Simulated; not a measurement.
# SbMnPd2, PBE: a self-consistent calculation at fixed positions

Program: an electronic-structure code (development build), plane waves with its own PAW datasets. The cell is a slab in vacuum. It was generated, and needn't be a real material.

## Input

Lengths are in Å, energies in eV and positions fractional. Keys for the starting density, mixing and convergence are left out.

```yaml
crystal:
  lattice:
    - [4.528765, 0.0, 0.0]
    - [2.264106, 3.94484, 0.0]
    - [0.0, 0.0, 20.16723629]
  atoms:
    - { symbol: Sb, position: [0.014154, 0.037288, 0.4214757] }
    - { symbol: Mn, position: [0.64283, 0.69119, 0.52649675] }
    - { symbol: Pd, position: [0.302995, 0.407753, 0.48119844] }
    - { symbol: Pd, position: [0.006556, 0.049538, 0.5785243] }
kpoints:
  mp_grid: { grid: [5, 5, 1], shift: [0.0, 0.0, 0.0] }
magnetization:
  spin_polarized: false
scf:
  occupations: { method: gaussian, width: 0.0487 }
  lower_state_search: "off"
hamiltonian:
  pseudopotentials: { kind: paw }
  xc: pbe
efield:
  axis: 3
  dipole_correction: true
  amplitude: 0.265
basis:
  ecutwfc: 420
```

## Result

- Free energy: -24324.5994 eV per cell, -6081.1498 eV per atom (its zero depends on the PAW datasets)
- Energy extrapolated to zero smearing: -24324.5880 eV per cell
- Valence electrons: 66
- k-points at the start of the run: 13
- Spin: not polarised

Electrons near each atom are the smooth valence density's integral over a sphere (radii in Å: Sb 1.40, Mn 1.40, Pd 1.40). The spheres may overlap, only waves up to 11 Å⁻¹ are summed, and the values aren't ionic charges.

| Atom | Electrons |
|---|---|
| Sb 1 | 12.87 |
| Mn 2 | 13.98 |
| Pd 3 | 17.14 |
| Pd 4 | 16.97 |

Long-wave Fourier components of the smooth valence density, as its integral over the cell times exp(-iG·r), in electrons:

| h k l | d, Å | Re | Im |
|---|---|---|---|
| 0 0 1 | 20.167 | -61.0 | 1.76 |
| 0 0 2 | 10.084 | 47.8 | -3.22 |
| 0 0 3 | 6.722 | -30.2 | 4.05 |
| 0 0 4 | 5.042 | 13.1 | -4.02 |
| 0 0 5 | 4.033 | -0.34 | 3.14 |
| 0 1 0 | 3.945 | 7.60 | -3.25 |
| 1 0 0 | 3.928 | 12.5 | -5.35 |
| 1 1 0 | 3.928 | 13.7 | -4.95 |
| 0 1 1 | 3.872 | -6.76 | 4.45 |
| 0 1 -1 | 3.872 | -3.03 | 0.56 |
| 1 0 1 | 3.855 | -12.8 | 5.93 |
| 1 0 -1 | 3.855 | -6.40 | 4.33 |
| 1 1 1 | 3.855 | -7.03 | 4.67 |
| 1 1 -1 | 3.855 | -14.8 | 3.19 |

This state isn't known to be the ground state.
